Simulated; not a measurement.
# PrO2, PBE +U: a self-consistent calculation at fixed positions

Program: an electronic-structure code (development build), plane waves with its own PAW datasets. The cell is a known structure type with other elements put in, at an estimated volume. It was generated, and needn't be a real material.

## Input

Lengths are in Å, energies in eV and positions fractional. Keys for the starting density, mixing and convergence are left out.

```yaml
crystal:
  lattice:
    - [0.0, 2.72848507, 2.72848507]
    - [2.72848507, 0.0, 2.72848507]
    - [2.72848507, 2.72848507, 0.0]
  atoms:
    - { symbol: Pr, position: [0.0, 0.0, 0.0], spin: 1.0 }
    - { symbol: O, position: [0.25, 0.25, 0.25] }
    - { symbol: O, position: [0.75, 0.75, 0.75] }
kpoints:
  mp_grid: { grid: [6, 6, 6], shift: [0.0, 0.0, 0.0] }
magnetization:
  spin_polarized: true
scf:
  occupations: { method: fermi_dirac }
hamiltonian:
  pseudopotentials: { kind: paw }
  xc: pbe
  hubbard:
    projectors: all-electron-ortho-atomic
    sites: [{ species: Pr, l: f, u_eff: 6.96 }]
basis:
  ecutwfc: 420
```

## Result

- Free energy: -8071.4384 eV per cell, -2690.4795 eV per atom (its zero depends on the PAW datasets)
- Energy extrapolated to zero smearing: -8071.4112 eV per cell
- Valence electrons: 25
- k-points at the start of the run: 112 (the crystal's symmetry wasn't imposed)
- Spin: collinear
- Total spin moment of the cell: about 1.0 μB

Electrons near each atom are the smooth valence density's integral over a sphere (radii in Å: Pr 1.40, O 0.95). The spheres may overlap, only waves up to 11 Å⁻¹ are summed, and the values aren't ionic charges. The spin moments are the program's own, from other spheres that don't overlap.

| Atom | Electrons | Spin moment, μB |
|---|---|---|
| Pr 1 | 10.46 | 1.57 |
| O 2 | 5.67 | -0.32 |
| O 3 | 5.67 | -0.32 |

Eigenvalues of the Hubbard occupation matrices (spin up; spin down):

- Pr 1 4f: 0.01 0.01 0.01 0.02 0.02 0.70 0.98; 0.01 0.01 0.01 0.01 0.02 0.02 0.04

Long-wave Fourier components of the smooth valence density, as its integral over the cell times exp(-iG·r), in electrons:

| h k l | d, Å | Re | Im |
|---|---|---|---|
| 0 0 1 | 3.151 | 5.95 | 0.00 |
| 0 1 0 | 3.151 | 5.96 | 0.00 |
| 1 0 0 | 3.151 | 5.95 | 0.00 |
| 1 1 1 | 3.151 | 5.95 | 0.00 |
| 0 1 1 | 2.728 | -3.71 | 0.00 |
| 1 0 1 | 2.728 | -3.71 | 0.00 |
| 1 1 0 | 2.728 | -3.71 | 0.00 |
| 0 1 -1 | 1.929 | 7.82 | 0.00 |
| 1 0 -1 | 1.929 | 7.80 | 0.00 |
| 1 1 2 | 1.929 | 7.80 | 0.00 |
| 1 2 1 | 1.929 | 7.82 | 0.00 |
| 1 -1 0 | 1.929 | 7.82 | 0.00 |
| 2 1 1 | 1.929 | 7.80 | 0.00 |
| 1 1 -1 | 1.645 | 0.96 | 0.00 |

This state isn't known to be the ground state. An open f shell has many self-consistent states, and a run often ends in a higher one.
